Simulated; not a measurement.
# In2Ge2Ni2, r2SCAN: a self-consistent calculation at fixed positions

Program: an electronic-structure code (development build), plane waves with its own PAW datasets. The cell is a known structure type with other elements put in, at an estimated volume. It was generated, and needn't be a real material.

## Input

Lengths are in Å, energies in eV and positions fractional. Keys for the starting density, mixing and convergence are left out.

```yaml
crystal:
  lattice:
    - [4.31793925, 0.0, 0.0]
    - [-2.15897012, 3.73944932, 0.0]
    - [0.0, 0.0, 7.0152299]
  atoms:
    - { symbol: In, position: [0.3333, 0.6667, 0.059] }
    - { symbol: In, position: [0.6666, 0.3333, 0.559] }
    - { symbol: Ge, position: [0.3333, 0.6667, 0.444] }
    - { symbol: Ge, position: [0.6666, 0.3333, 0.944] }
    - { symbol: Ni, position: [0.0, 0.0, 0.247] }
    - { symbol: Ni, position: [0.0, 0.0, 0.747] }
kpoints:
  mp_grid: { grid: [5, 5, 3], shift: [0.0, 0.0, 0.0] }
magnetization:
  spin_polarized: false
scf:
  occupations: { method: fermi_dirac }
  lower_state_search: "off"
hamiltonian:
  pseudopotentials: { kind: paw }
  xc: r2scan
basis:
  ecutwfc: 500
```

## Result

- Free energy: -31516.8468 eV per cell, -5252.8078 eV per atom (its zero depends on the PAW datasets)
- Energy extrapolated to zero smearing: -31516.7766 eV per cell
- Valence electrons: 90
- k-points at the start of the run: 24
- Spin: not polarised

Electrons near each atom are the smooth valence density's integral over a sphere (radii in Å: In 1.40, Ge 1.40, Ni 1.38). The spheres may overlap, only waves up to 11 Å⁻¹ are summed, and the values aren't ionic charges.

| Atom | Electrons |
|---|---|
| In 1 | 11.61 |
| In 2 | 11.61 |
| Ge 3 | 12.99 |
| Ge 4 | 12.99 |
| Ni 5 | 17.22 |
| Ni 6 | 17.22 |

Long-wave Fourier components of the smooth valence density, as its integral over the cell times exp(-iG·r), in electrons:

| h k l | d, Å | Re | Im |
|---|---|---|---|
| 0 1 0 | 3.739 | 10.1 | 0.00 |
| 1 0 0 | 3.739 | 10.1 | -0.01 |
| 1 -1 0 | 3.739 | 10.1 | -0.01 |
| 0 0 2 | 3.508 | -0.57 | 0.91 |
| 0 1 1 | 3.300 | 11.2 | -3.40 |
| 0 1 -1 | 3.300 | -11.2 | -3.40 |
| 1 0 1 | 3.300 | -11.2 | 3.40 |
| 1 0 -1 | 3.300 | 11.2 | 3.41 |
| 1 -1 1 | 3.300 | 11.2 | -3.40 |
| 1 -1 -1 | 3.300 | -11.2 | -3.41 |
| 0 1 2 | 2.558 | -36.5 | -2.23 |
| 0 1 -2 | 2.558 | -36.5 | 2.23 |
| 1 0 2 | 2.558 | -36.5 | -2.23 |
| 1 0 -2 | 2.558 | -36.5 | 2.22 |

This state isn't known to be the ground state.
